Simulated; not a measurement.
# Ca2Pb6, PBE: a self-consistent calculation at fixed positions

Program: an electronic-structure code (development build), plane waves with its own PAW datasets. The cell is strained, with displaced atoms. It was generated, and needn't be a real material.

## Input

Lengths are in Å, energies in eV and positions fractional. Keys for the starting density, mixing and convergence are left out.

```yaml
crystal:
  lattice:
    - [5.036556, 0.076963, -5.021695]
    - [0.046501, 5.007234, -0.030462]
    - [5.075323, 0.016038, 5.060462]
  atoms:
    - { symbol: Ca, position: [0.010981, 0.985333, 0.988904] }
    - { symbol: Ca, position: [0.480506, 0.972068, 0.497275] }
    - { symbol: Pb, position: [0.240592, 0.539405, 0.731131] }
    - { symbol: Pb, position: [0.726031, 0.491668, 0.254532] }
    - { symbol: Pb, position: [0.986572, 0.975994, 0.481184] }
    - { symbol: Pb, position: [0.523725, 0.00347, 0.994174] }
    - { symbol: Pb, position: [0.250448, 0.497816, 0.263598] }
    - { symbol: Pb, position: [0.753047, 0.506252, 0.7777] }
kpoints:
  mp_grid: { grid: [3, 4, 3], shift: [0.5, 0.5, 0.5] }
magnetization:
  spin_polarized: false
scf:
  occupations: { method: fermi_dirac }
  lower_state_search: "off"
hamiltonian:
  pseudopotentials: { kind: paw }
  xc: pbe
basis:
  ecutwfc: 420
```

## Result

- Free energy: -75074.5980 eV per cell, -9384.3248 eV per atom (its zero depends on the PAW datasets)
- Energy extrapolated to zero smearing: -75074.5454 eV per cell
- Valence electrons: 104
- k-points at the start of the run: 18
- Spin: not polarised

Electrons near each atom are the smooth valence density's integral over a sphere (radii in Å: Ca 1.40, Pb 1.40). The spheres may overlap, only waves up to 11 Å⁻¹ are summed, and the values aren't ionic charges.

| Atom | Electrons |
|---|---|
| Ca 1 | 8.37 |
| Ca 2 | 8.39 |
| Pb 3 | 12.00 |
| Pb 4 | 11.99 |
| Pb 5 | 11.98 |
| Pb 6 | 11.99 |
| Pb 7 | 11.99 |
| Pb 8 | 11.99 |

Long-wave Fourier components of the smooth valence density, as its integral over the cell times exp(-iG·r), in electrons:

| h k l | d, Å | Re | Im |
|---|---|---|---|
| 0 0 1 | 7.167 | -0.67 | -0.76 |
| 1 0 0 | 7.111 | -0.78 | 1.06 |
| 1 0 1 | 5.055 | -6.22 | 6.44 |
| 1 0 -1 | 5.041 | -6.33 | 3.42 |
| 0 1 0 | 5.006 | -6.36 | 5.83 |
| 1 1 0 | 4.136 | 3.30 | 2.09 |
| 0 1 1 | 4.113 | -2.46 | -2.39 |
| 0 1 -1 | 4.096 | 3.99 | -2.47 |
| 1 -1 0 | 4.052 | -1.64 | -0.55 |
| 1 1 1 | 3.591 | -4.85 | -2.86 |
| 0 0 2 | 3.583 | -4.43 | 6.74 |
| 1 1 -1 | 3.574 | -5.55 | -0.23 |
| 2 0 0 | 3.555 | -5.26 | -3.64 |
| 1 -1 -1 | 3.531 | -4.90 | 1.56 |

This state isn't known to be the ground state.
